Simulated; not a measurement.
# Pt8Ba8, a composed functional: a self-consistent calculation at fixed positions

Program: an electronic-structure code (development build), plane waves with its own PAW datasets. The cell is a slab in vacuum. It was generated, and needn't be a real material.

## Input

Lengths are in Å, energies in eV and positions fractional. Keys for the starting density, mixing and convergence are left out.

```yaml
crystal:
  lattice:
    - [5.135568, 0.0, 0.0]
    - [2.330544, 6.639886, 0.0]
    - [0.0, 0.0, 28.7773985]
  atoms:
    - { symbol: Pt, position: [0.270032, 0.28791, 0.36185386] }
    - { symbol: Pt, position: [0.664321, 0.707478, 0.46257509] }
    - { symbol: Pt, position: [0.899618, 0.125297, 0.59244468] }
    - { symbol: Pt, position: [0.269513, 0.50489, 0.70462931] }
    - { symbol: Pt, position: [0.11933, 0.614567, 0.31509479] }
    - { symbol: Pt, position: [0.464759, 0.980186, 0.4092368] }
    - { symbol: Pt, position: [0.773046, 0.389858, 0.53435533] }
    - { symbol: Pt, position: [0.115843, 0.766389, 0.64761295] }
    - { symbol: Ba, position: [0.426226, 0.881367, 0.31063167] }
    - { symbol: Ba, position: [0.807678, 0.290695, 0.43029649] }
    - { symbol: Ba, position: [0.120879, 0.676574, 0.54888016] }
    - { symbol: Ba, position: [0.448346, 0.106854, 0.6562929] }
    - { symbol: Ba, position: [0.710819, 0.350473, 0.29537069] }
    - { symbol: Ba, position: [0.092501, 0.718638, 0.41044562] }
    - { symbol: Ba, position: [0.4172, 0.159702, 0.52440499] }
    - { symbol: Ba, position: [0.710275, 0.48861, 0.6390471] }
kpoints:
  mp_grid: { grid: [4, 3, 1], shift: [0.5, 0.0, 0.0] }
magnetization:
  spin_polarized: false
scf:
  occupations: { method: fermi_dirac }
  lower_state_search: "off"
hamiltonian:
  pseudopotentials: { kind: paw }
  xc: { exchange: r2scan, correlation: pbesol }
efield:
  axis: 3
  dipole_correction: true
  amplitude: -0.04
basis:
  ecutwfc: 500
```

## Result

- Free energy: -148205.8387 eV per cell, -9262.8649 eV per atom (its zero depends on the PAW datasets)
- Energy extrapolated to zero smearing: -148205.7224 eV per cell
- Valence electrons: 224
- k-points at the start of the run: 6
- Spin: not polarised

Electrons near each atom are the smooth valence density's integral over a sphere (radii in Å: Pt 1.40, Ba 1.40). The spheres may overlap, only waves up to 11 Å⁻¹ are summed, and the values aren't ionic charges.

| Atom | Electrons |
|---|---|
| Pt 1 | 17.23 |
| Pt 2 | 17.23 |
| Pt 3 | 17.25 |
| Pt 4 | 17.10 |
| Pt 5 | 17.15 |
| Pt 6 | 17.31 |
| Pt 7 | 17.25 |
| Pt 8 | 17.14 |
| Ba 9 | 7.49 |
| Ba 10 | 7.48 |
| Ba 11 | 7.46 |
| Ba 12 | 7.44 |
| Ba 13 | 7.41 |
| Ba 14 | 7.59 |
| Ba 15 | 7.47 |
| Ba 16 | 7.55 |

Long-wave Fourier components of the smooth valence density, as the integral over the cell of the density times exp(-iG·r), in electrons:

| h k l | d, Å | Re | Im |
|---|---|---|---|
| 0 0 1 | 28.777 | -154 | -6.54 |
| 0 0 2 | 14.389 | 18.2 | 5.47 |
| 0 0 3 | 9.592 | 55.0 | 0.00 |
| 0 0 4 | 7.194 | -32.2 | -1.68 |
| 0 1 0 | 6.640 | -23.3 | 1.92 |
| 0 1 1 | 6.470 | 8.02 | -3.00 |
| 0 1 -1 | 6.470 | 6.23 | 6.65 |
| 0 1 2 | 6.029 | 11.7 | -4.43 |
| 0 1 -2 | 6.029 | 20.5 | -10.7 |
| 0 0 5 | 5.755 | -13.0 | -1.48 |
| 0 1 3 | 5.460 | 4.71 | 4.73 |
| 0 1 -3 | 5.460 | -20.6 | 6.69 |
| 0 1 4 | 4.879 | -51.3 | 12.0 |
| 0 1 -4 | 4.879 | -1.15 | -1.56 |

This state isn't known to be the ground state.
